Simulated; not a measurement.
# NNi3, B3LYP5: a self-consistent calculation at fixed positions

Program: an electronic-structure code (development build), plane waves with its own PAW datasets. The cell is a known structure type with other elements put in, at an estimated volume. It was generated, and needn't be a real material.

## Input

Lengths are in Å, energies in eV and positions fractional. Keys for the starting density, mixing and convergence are left out.

```yaml
crystal:
  lattice:
    - [3.65922666, 0.0, 0.0]
    - [0.0, 3.65922666, 0.0]
    - [0.0, 0.0, 3.65922666]
  atoms:
    - { symbol: "N", position: [0.0, 0.0, 0.0] }
    - { symbol: Ni, position: [0.5, 0.0, 0.0], spin: 2.0 }
    - { symbol: Ni, position: [0.0, 0.5, 0.0], spin: 2.0 }
    - { symbol: Ni, position: [0.0, 0.0, 0.5], spin: 2.0 }
kpoints:
  mp_grid: { grid: [5, 5, 5], shift: [0, 0, 0] }
magnetization:
  spin_polarized: true
scf:
  occupations: { method: fermi_dirac }
hamiltonian:
  pseudopotentials: { kind: paw }
  xc: b3lyp5
basis:
  ecutwfc: 420
```

## Result

- Free energy: -17911.7620 eV per cell, -4477.9405 eV per atom (its zero depends on the PAW datasets)
- Energy extrapolated to zero smearing: -17911.7562 eV per cell
- Valence electrons: 59
- k-points at the start of the run: 10
- Spin: collinear
- Total spin moment of the cell: about 3.0 μB

Electrons near each atom are the smooth valence density's integral over a sphere (radii in Å: N 1.02, Ni 1.38). The spheres may overlap, only waves up to 11 Å⁻¹ are summed, and the values aren't ionic charges. The spin moments are the program's own, from other spheres that don't overlap.

| Atom | Electrons | Spin moment, μB |
|---|---|---|
| N 1 | 5.40 | 0.26 |
| Ni 2 | 18.35 | 0.93 |
| Ni 3 | 18.35 | 0.93 |
| Ni 4 | 18.35 | 0.93 |

Long-wave Fourier components of the smooth valence density, as its integral over the cell times exp(-iG·r), in electrons:

| h k l | d, Å | Re | Im |
|---|---|---|---|
| 0 0 1 | 3.659 | 18.5 | 0.00 |
| 0 1 0 | 3.659 | 18.5 | 0.00 |
| 1 0 0 | 3.659 | 18.5 | 0.00 |
| 0 1 1 | 2.587 | -9.69 | 0.00 |
| 0 1 -1 | 2.587 | -9.64 | 0.00 |
| 1 0 1 | 2.587 | -9.64 | 0.00 |
| 1 0 -1 | 2.587 | -9.69 | 0.00 |
| 1 1 0 | 2.587 | -9.69 | 0.00 |
| 1 -1 0 | 2.587 | -9.64 | 0.00 |
| 1 1 1 | 2.113 | -30.7 | 0.00 |
| 1 1 -1 | 2.113 | -30.7 | 0.00 |
| 1 -1 1 | 2.113 | -30.7 | 0.00 |
| 1 -1 -1 | 2.113 | -30.7 | 0.00 |
| 0 0 2 | 1.830 | 31.0 | 0.00 |

This state isn't known to be the ground state.
